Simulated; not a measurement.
# Nb2Cs4Se8Ag2S, PBE: a self-consistent calculation at fixed positions

Program: an electronic-structure code (development build), plane waves with its own PAW datasets. The cell is a crystal's, with a point defect. It was generated, and needn't be a real material.

## Input

Lengths are in Å, energies in eV and positions fractional. Keys for the starting density, mixing and convergence are left out.

```yaml
crystal:
  lattice:
    - [-6.312321, 0.020835, 0.000263]
    - [3.155617, -0.004541, 12.912384]
    - [3.131484, 7.124766, 0.003237]
  atoms:
    - { symbol: Nb, position: [0.607008, 0.245651, 0.210923], spin: 1.0 }
    - { symbol: Nb, position: [0.365318, 0.761641, 0.742878], spin: 1.0 }
    - { symbol: Cs, position: [0.199396, 0.399778, 0.736124] }
    - { symbol: Cs, position: [0.56949, 0.119861, 0.7688] }
    - { symbol: Cs, position: [0.803816, 0.599821, 0.248903] }
    - { symbol: Cs, position: [0.450151, 0.884505, 0.253622] }
    - { symbol: Se, position: [0.793435, 0.354106, 0.034557] }
    - { symbol: Se, position: [0.543528, 0.356414, 0.470983] }
    - { symbol: Se, position: [0.86291, 0.133992, 0.45299] }
    - { symbol: Se, position: [0.266736, 0.132044, 0.05103] }
    - { symbol: Se, position: [0.217663, 0.630714, 0.938239] }
    - { symbol: Se, position: [0.428623, 0.630016, 0.546236] }
    - { symbol: Se, position: [0.121516, 0.86928, 0.527819] }
    - { symbol: Se, position: [0.74101, 0.862616, 0.93108] }
    - { symbol: Ag, position: [0.134689, 0.230647, 0.288848] }
    - { symbol: Ag, position: [0.858105, 0.766673, 0.717626] }
    - { symbol: S, position: [0.190544, 0.44164, 0.197314] }
kpoints:
  mp_grid: { grid: [3, 2, 3], shift: [0.0, 0.5, 0.0] }
magnetization:
  spin_polarized: true
scf:
  occupations: { method: fermi_dirac }
hamiltonian:
  pseudopotentials: { kind: paw }
  xc: pbe
total_charge: 1
basis:
  ecutwfc: 420
```

## Result

- Free energy: -91641.6911 eV per cell, -5390.6877 eV per atom (its zero depends on the PAW datasets)
- Energy extrapolated to zero smearing: -91641.5940 eV per cell
- Valence electrons: 233
- k-points at the start of the run: 9
- Spin: collinear

Electrons near each atom are the smooth valence density's integral over a sphere (radii in Å: Nb 1.40, Cs 1.40, Se 1.40, Ag 1.40, S 1.32). The spheres may overlap, only waves up to 11 Å⁻¹ are summed, and the values aren't ionic charges. The spin moments are the program's own, from other spheres that don't overlap.

| Atom | Electrons | Spin moment, μB |
|---|---|---|
| Nb 1 | 11.45 | 0.01 |
| Nb 2 | 11.37 | 0.02 |
| Cs 3 | 6.69 | 0.00 |
| Cs 4 | 6.69 | 0.00 |
| Cs 5 | 6.68 | 0.00 |
| Cs 6 | 6.68 | 0.00 |
| Se 7 | 15.14 | 0.01 |
| Se 8 | 14.84 | 0.08 |
| Se 9 | 14.95 | 0.01 |
| Se 10 | 15.14 | 0.00 |
| Se 11 | 14.96 | 0.01 |
| Se 12 | 14.91 | 0.00 |
| Se 13 | 15.05 | 0.00 |
| Se 14 | 15.08 | 0.00 |
| Ag 15 | 18.00 | 0.02 |
| Ag 16 | 17.97 | 0.00 |
| S 17 | 5.07 | 0.16 |

Long-wave Fourier components of the smooth valence density, as its integral over the cell times exp(-iG·r), in electrons:

| h k l | d, Å | Re | Im |
|---|---|---|---|
| 0 1 0 | 12.912 | 0.11 | -3.75 |
| 0 0 1 | 7.135 | -5.71 | -0.61 |
| 0 2 0 | 6.456 | -61.5 | 2.73 |
| 0 1 1 | 6.247 | -65.8 | -2.68 |
| 0 1 -1 | 6.243 | 61.9 | -5.02 |
| 1 0 0 | 5.648 | -2.05 | -6.23 |
| 1 -1 0 | 5.647 | 6.74 | 5.77 |
| 1 -1 -1 | 5.621 | -11.3 | -0.01 |
| 1 0 -1 | 5.620 | 6.82 | 5.82 |
| 1 1 0 | 4.804 | 18.8 | 8.45 |
| 1 -2 0 | 4.802 | 26.2 | -8.52 |
| 0 2 1 | 4.790 | -2.83 | -4.44 |
| 1 -2 -1 | 4.787 | 27.8 | -12.9 |
| 1 1 -1 | 4.785 | -17.9 | -4.40 |

This state isn't known to be the ground state.
